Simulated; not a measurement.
# Br6Cs2Pt, r2SCAN with spin-orbit coupling: a self-consistent calculation at fixed positions

Program: an electronic-structure code (development build), plane waves with its own PAW datasets. The cell is a known structure type with other elements put in, at an estimated volume. It was generated, and needn't be a real material.

## Input

Lengths are in Å, energies in eV and positions fractional. Keys for the starting density, mixing and convergence are left out.

```yaml
crystal:
  lattice:
    - [0.0, 5.240519, 5.240519]
    - [5.240519, 0.0, 5.240519]
    - [5.240519, 5.240519, 0.0]
  atoms:
    - { symbol: Br, position: [0.7647, 0.2353, 0.2353] }
    - { symbol: Br, position: [0.2353, 0.7647, 0.2353] }
    - { symbol: Br, position: [0.2353, 0.7647, 0.7647] }
    - { symbol: Br, position: [0.7647, 0.2353, 0.7647] }
    - { symbol: Br, position: [0.2353, 0.2353, 0.7647] }
    - { symbol: Br, position: [0.7647, 0.7647, 0.2353] }
    - { symbol: Cs, position: [0.25, 0.25, 0.25] }
    - { symbol: Cs, position: [0.75, 0.75, 0.75] }
    - { symbol: Pt, position: [0.0, 0.0, 0.0] }
kpoints:
  mp_grid: { grid: [3, 3, 3], shift: [0.0, 0.0, 0.0] }
magnetization:
  noncollinear: true
  spin_orbit: true
scf:
  occupations: { method: gaussian, width: 0.0233 }
hamiltonian:
  pseudopotentials: { kind: paw_fr }
  xc: r2scan
basis:
  ecutwfc: 500
```

## Result

- Free energy: -40605.6654 eV per cell, -4511.7406 eV per atom (its zero depends on the PAW datasets)
- Energy extrapolated to zero smearing: -40605.6654 eV per cell
- Valence electrons: 78
- k-points at the start of the run: 4
- Spin: spinor wavefunctions, with every site's spin moment under 0.01 μB

Electrons near each atom are the smooth valence density's integral over a sphere (radii in Å: Br 1.40, Cs 1.40, Pt 1.40). The spheres may overlap, only waves up to 11 Å⁻¹ are summed, and the values aren't ionic charges.

| Atom | Electrons |
|---|---|
| Br 1 | 6.13 |
| Br 2 | 6.13 |
| Br 3 | 6.13 |
| Br 4 | 6.13 |
| Br 5 | 6.13 |
| Br 6 | 6.13 |
| Cs 7 | 6.69 |
| Cs 8 | 6.69 |
| Pt 9 | 17.06 |

Long-wave Fourier components of the smooth valence density, as its integral over the cell times exp(-iG·r), in electrons:

| h k l | d, Å | Re | Im |
|---|---|---|---|
| 0 0 1 | 6.051 | 18.7 | 0.00 |
| 0 1 0 | 6.051 | 18.7 | 0.00 |
| 1 0 0 | 6.051 | 18.7 | 0.00 |
| 1 1 1 | 6.051 | 18.7 | 0.00 |
| 0 1 1 | 5.240 | 13.4 | 0.00 |
| 1 0 1 | 5.240 | 13.4 | 0.00 |
| 1 1 0 | 5.240 | 13.4 | 0.00 |
| 0 1 -1 | 3.706 | 13.3 | 0.00 |
| 1 0 -1 | 3.706 | 13.3 | 0.00 |
| 1 1 2 | 3.706 | 13.3 | 0.00 |
| 1 2 1 | 3.706 | 13.3 | 0.00 |
| 1 -1 0 | 3.706 | 13.3 | 0.00 |
| 2 1 1 | 3.706 | 13.3 | 0.00 |
| 0 1 2 | 3.160 | 10.7 | 0.00 |

This state isn't known to be the ground state.
